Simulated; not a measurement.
# CsEr2CoO5, PBE: a self-consistent calculation at fixed positions

Program: an electronic-structure code (development build), plane waves with its own PAW datasets. The cell is a known structure type with other elements put in, at an estimated volume. It was generated, and needn't be a real material.

## Input

Lengths are in Å, energies in eV and positions fractional. Keys for the starting density, mixing and convergence are left out.

```yaml
crystal:
  lattice:
    - [0.0, 5.9313097, 0.0]
    - [3.83839061, 0.0, 0.0]
    - [1.9191953, 2.96565485, -5.87014694]
  atoms:
    - { symbol: Cs, position: [0.0, 0.0, 0.0], spin: 0.0 }
    - { symbol: Er, position: [0.7038, 0.2038, 0.5924], spin: 3.0 }
    - { symbol: Er, position: [0.2962, 0.7962, 0.4076], spin: 3.0 }
    - { symbol: Co, position: [0.5, 0.5, 0.0], spin: 3.0 }
    - { symbol: O, position: [0.5, 0.0, 0.0], spin: 0.0 }
    - { symbol: O, position: [0.107, 0.348, 0.304], spin: 0.0 }
    - { symbol: O, position: [0.589, 0.348, 0.304], spin: 0.0 }
    - { symbol: O, position: [0.893, 0.652, 0.696], spin: 0.0 }
    - { symbol: O, position: [0.411, 0.652, 0.696], spin: 0.0 }
kpoints:
  mp_grid: { grid: [4, 5, 3], shift: [0.0, 0.0, 0.0] }
magnetization:
  spin_polarized: true
scf:
  occupations: { method: fermi_dirac }
hamiltonian:
  pseudopotentials: { kind: paw }
  xc: pbe
basis:
  ecutwfc: 420
```

## Result

- Free energy: -37815.7057 eV per cell, -4201.7451 eV per atom (its zero depends on the PAW datasets)
- Energy extrapolated to zero smearing: -37815.6239 eV per cell
- Valence electrons: 100
- k-points at the start of the run: 31 (the crystal's symmetry wasn't imposed)
- Spin: collinear
- Total spin moment of the cell: about 9.2 μB

Electrons near each atom are the smooth valence density's integral over a sphere (radii in Å: Cs 1.40, Er 1.40, Co 1.39, O 0.95). The spheres may overlap, only waves up to 11 Å⁻¹ are summed, and the values aren't ionic charges. The spin moments are the program's own, from other spheres that don't overlap.

| Atom | Electrons | Spin moment, μB |
|---|---|---|
| Cs 1 | 6.76 | 0.01 |
| Er 2 | 19.89 | 2.87 |
| Er 3 | 19.89 | 2.87 |
| Co 4 | 16.57 | 2.25 |
| O 5 | 5.69 | 0.23 |
| O 6 | 5.59 | 0.15 |
| O 7 | 5.59 | 0.16 |
| O 8 | 5.59 | 0.16 |
| O 9 | 5.59 | 0.15 |

Long-wave Fourier components of the smooth valence density, as its integral over the cell times exp(-iG·r), in electrons:

| h k l | d, Å | Re | Im |
|---|---|---|---|
| 0 0 1 | 5.870 | -11.9 | 0.00 |
| 1 0 0 | 5.294 | -25.7 | 0.00 |
| 1 0 1 | 5.294 | -25.7 | 0.00 |
| 0 1 0 | 3.648 | -6.78 | 0.00 |
| 0 1 1 | 3.648 | -6.78 | 0.00 |
| 1 0 2 | 3.267 | 10.3 | 0.00 |
| 1 0 -1 | 3.267 | 10.3 | 0.00 |
| 1 1 1 | 3.223 | -17.5 | 0.01 |
| 1 -1 0 | 3.223 | -17.5 | 0.01 |
| 2 0 1 | 2.966 | 30.4 | 0.00 |
| 0 0 2 | 2.935 | 16.9 | 0.00 |
| 1 1 0 | 2.825 | 33.2 | 0.00 |
| 1 -1 1 | 2.825 | 33.2 | 0.00 |
| 1 1 2 | 2.825 | 33.2 | 0.00 |

This state isn't known to be the ground state. An open f shell has many self-consistent states, and a run often ends in a higher one.
